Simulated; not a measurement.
# K2PYO6, a composed functional: a self-consistent calculation at fixed positions

Program: an electronic-structure code (development build), plane waves with its own PAW datasets. The cell is a known structure type with other elements put in, at an estimated volume. It was generated, and needn't be a real material.

## Input

Lengths are in Å, energies in eV and positions fractional. Keys for the starting density, mixing and convergence are left out.

```yaml
crystal:
  lattice:
    - [0.0, 4.165982, 4.165982]
    - [4.165982, 0.0, 4.165982]
    - [4.165982, 4.165982, 0.0]
  atoms:
    - { symbol: K, position: [0.25, 0.25, 0.25] }
    - { symbol: K, position: [0.75, 0.75, 0.75] }
    - { symbol: P, position: [0.0, 0.0, 0.0] }
    - { symbol: "Y", position: [0.5, 0.5, 0.5] }
    - { symbol: O, position: [0.754, 0.246, 0.246] }
    - { symbol: O, position: [0.246, 0.754, 0.246] }
    - { symbol: O, position: [0.246, 0.754, 0.754] }
    - { symbol: O, position: [0.754, 0.246, 0.754] }
    - { symbol: O, position: [0.246, 0.246, 0.754] }
    - { symbol: O, position: [0.754, 0.754, 0.246] }
kpoints:
  mp_grid: { grid: [4, 4, 4], shift: [0.0, 0.0, 0.0] }
magnetization:
  spin_polarized: false
scf:
  occupations: { method: fermi_dirac }
  lower_state_search: "off"
hamiltonian:
  pseudopotentials: { kind: paw }
  xc:
    exchange: { pbe: { weight: 1.0, kappa: 0.518, mu: 0.1292 } }
    correlation: lda
basis:
  ecutwfc: 420
```

## Result

- Free energy: -11055.4542 eV per cell, -1105.5454 eV per atom (its zero depends on the PAW datasets)
- Energy extrapolated to zero smearing: -11055.3250 eV per cell
- Valence electrons: 70
- k-points at the start of the run: 8
- Spin: not polarised

Electrons near each atom are the smooth valence density's integral over a sphere (radii in Å: K 1.40, P 1.39, Y 1.40, O 0.95). The spheres may overlap, only waves up to 11 Å⁻¹ are summed, and the values aren't ionic charges.

| Atom | Electrons |
|---|---|
| K 1 | 7.86 |
| K 2 | 7.86 |
| P 3 | 4.50 |
| Y 4 | 9.49 |
| O 5 | 5.54 |
| O 6 | 5.54 |
| O 7 | 5.54 |
| O 8 | 5.54 |
| O 9 | 5.54 |
| O 10 | 5.54 |

Long-wave Fourier components of the smooth valence density, as its integral over the cell times exp(-iG·r), in electrons:

| h k l | d, Å | Re | Im |
|---|---|---|---|
| 0 0 1 | 4.811 | -4.02 | 0.00 |
| 0 1 0 | 4.811 | -4.02 | 0.00 |
| 1 0 0 | 4.811 | -4.02 | 0.00 |
| 1 1 1 | 4.811 | -4.02 | 0.00 |
| 0 1 1 | 4.166 | 7.22 | 0.00 |
| 1 0 1 | 4.166 | 7.22 | 0.00 |
| 1 1 0 | 4.166 | 7.22 | 0.00 |
| 1 2 1 | 2.946 | 7.68 | 0.00 |
| 2 1 1 | 2.946 | 7.68 | 0.00 |
| 0 1 -1 | 2.946 | 7.68 | 0.00 |
| 1 0 -1 | 2.946 | 7.68 | 0.00 |
| 1 1 2 | 2.946 | 7.68 | 0.00 |
| 1 -1 0 | 2.946 | 7.68 | 0.00 |
| 0 1 2 | 2.512 | -3.56 | 0.00 |

This state isn't known to be the ground state.
